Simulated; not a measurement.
# LaNi2B2, r2SCAN: a self-consistent calculation at fixed positions

Program: an electronic-structure code (development build), plane waves with its own PAW datasets. The cell is a known structure type with other elements put in, then strained and with its atoms displaced. It was generated, and needn't be a real material.

## Input

Lengths are in Å, energies in eV and positions fractional. Keys for the starting density, mixing and convergence are left out.

```yaml
crystal:
  lattice:
    - [-0.007966, 3.391894, 0.076722]
    - [3.856752, -0.007966, 0.019307]
    - [1.89712, 1.583589, -5.311017]
  atoms:
    - { symbol: La, position: [0.051257, 0.007907, 0.989911] }
    - { symbol: Ni, position: [0.787234, 0.229659, 0.516023] }
    - { symbol: Ni, position: [0.185099, 0.78966, 0.47919] }
    - { symbol: B, position: [0.389476, 0.33421, 0.260507] }
    - { symbol: B, position: [0.622596, 0.629275, 0.764978] }
kpoints:
  mp_grid: { grid: [6, 5, 4], shift: [0.0, 0.0, 0.5] }
magnetization:
  spin_polarized: false
scf:
  occupations: { method: fermi_dirac, width: 0.0936 }
  lower_state_search: "off"
hamiltonian:
  pseudopotentials: { kind: paw }
  xc: r2scan
basis:
  ecutwfc: 500
```

## Result

- Free energy: -18268.0026 eV per cell, -3653.6005 eV per atom (its zero depends on the PAW datasets)
- Energy extrapolated to zero smearing: -18267.9494 eV per cell
- Valence electrons: 53
- k-points at the start of the run: 60
- Spin: not polarised

Electrons near each atom are the smooth valence density's integral over a sphere (radii in Å: La 1.40, Ni 1.38, B 1.15). The spheres may overlap, only waves up to 11 Å⁻¹ are summed, and the values aren't ionic charges.

| Atom | Electrons |
|---|---|
| La 1 | 8.31 |
| Ni 2 | 17.90 |
| Ni 3 | 17.92 |
| B 4 | 2.60 |
| B 5 | 2.57 |

Long-wave Fourier components of the smooth valence density, as its integral over the cell times exp(-iG·r), in electrons:

| h k l | d, Å | Re | Im |
|---|---|---|---|
| 0 0 1 | 5.355 | -24.7 | 0.00 |
| 0 1 0 | 3.640 | 8.80 | -0.84 |
| 0 1 1 | 3.617 | 0.31 | 0.05 |
| 1 0 0 | 3.272 | 11.0 | -0.61 |
| 1 0 1 | 3.192 | -9.57 | -2.13 |
| 0 0 2 | 2.678 | 25.9 | 1.55 |
| 0 1 -1 | 2.633 | -2.92 | 0.57 |
| 0 1 2 | 2.607 | 3.08 | 0.20 |
| 1 -1 0 | 2.552 | -16.9 | -4.29 |
| 1 1 1 | 2.540 | -19.5 | -1.84 |
| 1 0 -1 | 2.513 | -1.24 | -1.35 |
| 1 0 2 | 2.407 | 16.1 | 0.72 |
| 1 1 0 | 2.330 | 25.3 | -0.24 |
| 1 -1 -1 | 2.327 | 24.0 | 2.11 |

This state isn't known to be the ground state.
